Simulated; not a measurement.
# C7NH9, r2SCAN: a self-consistent calculation at fixed positions

Program: an electronic-structure code (development build), plane waves with its own PAW datasets. The system is an isolated atom, molecule or cluster in a periodic box.

## Input

Lengths are in Å, energies in eV and positions fractional. Keys for the starting density, mixing and convergence are left out.

```yaml
crystal:
  lattice:
    - [14.247743, 0.0, 0.0]
    - [0.0, 16.258651, 0.0]
    - [0.0, 0.0, 14.751277]
  atoms:
    - { symbol: C, position: [0.460928378, 0.531774625, 0.464849085] }
    - { symbol: C, position: [0.424109697, 0.456899762, 0.447426151] }
    - { symbol: C, position: [0.451813709, 0.388442877, 0.500604086] }
    - { symbol: C, position: [0.516370372, 0.398853952, 0.568377813] }
    - { symbol: "N", position: [0.549832042, 0.471236827, 0.590389792] }
    - { symbol: C, position: [0.525530521, 0.543771733, 0.540459576] }
    - { symbol: C, position: [0.570297577, 0.62088303, 0.563589046] }
    - { symbol: C, position: [0.433435601, 0.607460595, 0.4156218] }
    - { symbol: H, position: [0.374133282, 0.450611892, 0.396674897] }
    - { symbol: H, position: [0.422922415, 0.327859606, 0.483334315] }
    - { symbol: H, position: [0.537215837, 0.345044242, 0.611704375] }
    - { symbol: H, position: [0.585727591, 0.620091464, 0.638637728] }
    - { symbol: H, position: [0.625866718, 0.632363914, 0.521599104] }
    - { symbol: H, position: [0.516655854, 0.672140394, 0.554165242] }
    - { symbol: H, position: [0.39377539, 0.650202708, 0.460803949] }
    - { symbol: H, position: [0.388231646, 0.590094761, 0.361362272] }
    - { symbol: H, position: [0.496231831, 0.639680952, 0.391234421] }
kpoints:
  mp_grid: { grid: [1, 1, 1], shift: [0.0, 0.0, 0.0] }
magnetization:
  spin_polarized: false
scf:
  occupations: { method: gaussian, width: 0.0113 }
  lower_state_search: "off"
hamiltonian:
  pseudopotentials: { kind: paw }
  xc: r2scan
basis:
  ecutwfc: 500
```

## Result

- Free energy: -2290.1244 eV per cell, -134.7132 eV per atom (its zero depends on the PAW datasets)
- Energy extrapolated to zero smearing: -2290.1244 eV per cell
- Valence electrons: 42
- k-points at the start of the run: 1
- Spin: not polarised

Electrons near each atom are the smooth valence density's integral over a sphere (radii in Å: C 1.06, N 1.02, H 0.66). The spheres may overlap, only waves up to 11 Å⁻¹ are summed, and the values aren't ionic charges.

| Atom | Electrons |
|---|---|
| C 1 | 4.78 |
| C 2 | 4.79 |
| C 3 | 4.70 |
| C 4 | 4.92 |
| N 5 | 5.39 |
| C 6 | 4.64 |
| C 7 | 4.74 |
| C 8 | 4.70 |
| H 9 | 0.94 |
| H 10 | 0.87 |
| H 11 | 0.84 |
| H 12 | 0.82 |
| H 13 | 0.96 |
| H 14 | 0.82 |
| H 15 | 0.85 |
| H 16 | 0.91 |
| H 17 | 0.87 |

Long-wave Fourier components of the smooth valence density, as its integral over the cell times exp(-iG·r), in electrons:

| h k l | d, Å | Re | Im |
|---|---|---|---|
| 0 1 0 | 16.259 | -34.2 | 2.49 |
| 0 0 1 | 14.751 | -37.2 | 2.35 |
| 1 0 0 | 14.248 | -38.0 | -2.07 |
| 0 1 1 | 10.925 | 32.0 | -3.71 |
| 0 1 -1 | 10.925 | 28.7 | -0.01 |
| 1 1 0 | 10.716 | 29.7 | -0.06 |
| 1 -1 0 | 10.716 | 32.3 | 3.67 |
| 1 0 1 | 10.248 | 28.7 | -0.54 |
| 1 0 -1 | 10.248 | 38.7 | 4.54 |
| 1 1 1 | 8.670 | -23.6 | 0.58 |
| 1 1 -1 | 8.670 | -28.7 | -1.34 |
| 1 -1 1 | 8.670 | -23.2 | 0.04 |
| 1 -1 -1 | 8.670 | -34.7 | -6.17 |
| 0 2 0 | 8.129 | 16.4 | -2.91 |

This state isn't known to be the ground state.
